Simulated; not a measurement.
# Tb2P2O8, PBE: a self-consistent calculation at fixed positions

Program: an electronic-structure code (development build), plane waves with its own PAW datasets. The cell is strained, with displaced atoms. It was generated, and needn't be a real material.

## Input

Lengths are in Å, energies in eV and positions fractional. Keys for the starting density, mixing and convergence are left out.

```yaml
crystal:
  lattice:
    - [-3.296108, 3.386292, 2.863081]
    - [3.438074, -3.491067, 3.145226]
    - [3.255463, 3.450423, -2.98289]
  atoms:
    - { symbol: Tb, position: [0.998316, 0.992261, 0.983319] }
    - { symbol: Tb, position: [0.75021, 0.242553, 0.494614] }
    - { symbol: P, position: [0.511035, 0.510479, 0.011772] }
    - { symbol: P, position: [0.244282, 0.746416, 0.505126] }
    - { symbol: O, position: [0.515217, 0.330639, 0.170596] }
    - { symbol: O, position: [0.090033, 0.418824, 0.32382] }
    - { symbol: O, position: [0.176714, 0.340831, 0.832953] }
    - { symbol: O, position: [0.087019, 0.765033, 0.660055] }
    - { symbol: O, position: [0.229598, 0.896468, 0.323966] }
    - { symbol: O, position: [0.6493, 0.471297, 0.815684] }
    - { symbol: O, position: [0.581208, 0.907493, 0.663455] }
    - { symbol: O, position: [0.645723, 0.831696, 0.178152] }
kpoints:
  mp_grid: { grid: [4, 4, 4], shift: [0.5, 0.5, 0.0] }
magnetization:
  spin_polarized: false
scf:
  occupations: { method: fermi_dirac, width: 0.0436 }
  lower_state_search: "off"
hamiltonian:
  pseudopotentials: { kind: paw }
  xc: pbe
basis:
  ecutwfc: 420
```

## Result

- Free energy: -25939.5710 eV per cell, -2161.6309 eV per atom (its zero depends on the PAW datasets)
- Energy extrapolated to zero smearing: -25939.4883 eV per cell
- Valence electrons: 96
- k-points at the start of the run: 32
- Spin: not polarised

Electrons near each atom are the smooth valence density's integral over a sphere (radii in Å: Tb 1.40, P 1.39, O 0.95). The spheres may overlap, only waves up to 11 Å⁻¹ are summed, and the values aren't ionic charges.

| Atom | Electrons |
|---|---|
| Tb 1 | 16.93 |
| Tb 2 | 16.98 |
| P 3 | 10.23 |
| P 4 | 11.00 |
| O 5 | 5.90 |
| O 6 | 5.95 |
| O 7 | 5.98 |
| O 8 | 6.14 |
| O 9 | 5.93 |
| O 10 | 5.98 |
| O 11 | 5.98 |
| O 12 | 5.98 |

Long-wave Fourier components of the smooth valence density, as its integral over the cell times exp(-iG·r), in electrons:

| h k l | d, Å | Re | Im |
|---|---|---|---|
| 1 -1 0 | 4.805 | -0.73 | -0.11 |
| 0 0 1 | 4.754 | -0.83 | 0.48 |
| 0 1 -1 | 4.588 | 7.28 | 6.27 |
| 0 1 0 | 4.576 | 8.87 | -7.54 |
| 1 0 0 | 4.434 | 7.62 | 7.98 |
| 1 0 -1 | 4.364 | 7.34 | -9.78 |
| 1 -1 1 | 3.417 | 38.0 | 1.95 |
| 1 -1 -1 | 3.344 | 36.2 | -3.54 |
| 1 1 -1 | 3.000 | 0.15 | -1.33 |
| 1 -2 1 | 2.783 | 3.99 | 2.52 |
| 1 -2 0 | 2.760 | 2.38 | -2.86 |
| 0 1 -2 | 2.714 | 2.31 | -3.74 |
| 0 1 1 | 2.707 | 2.48 | 3.10 |
| 1 0 1 | 2.694 | 2.58 | -2.40 |

This state isn't known to be the ground state.
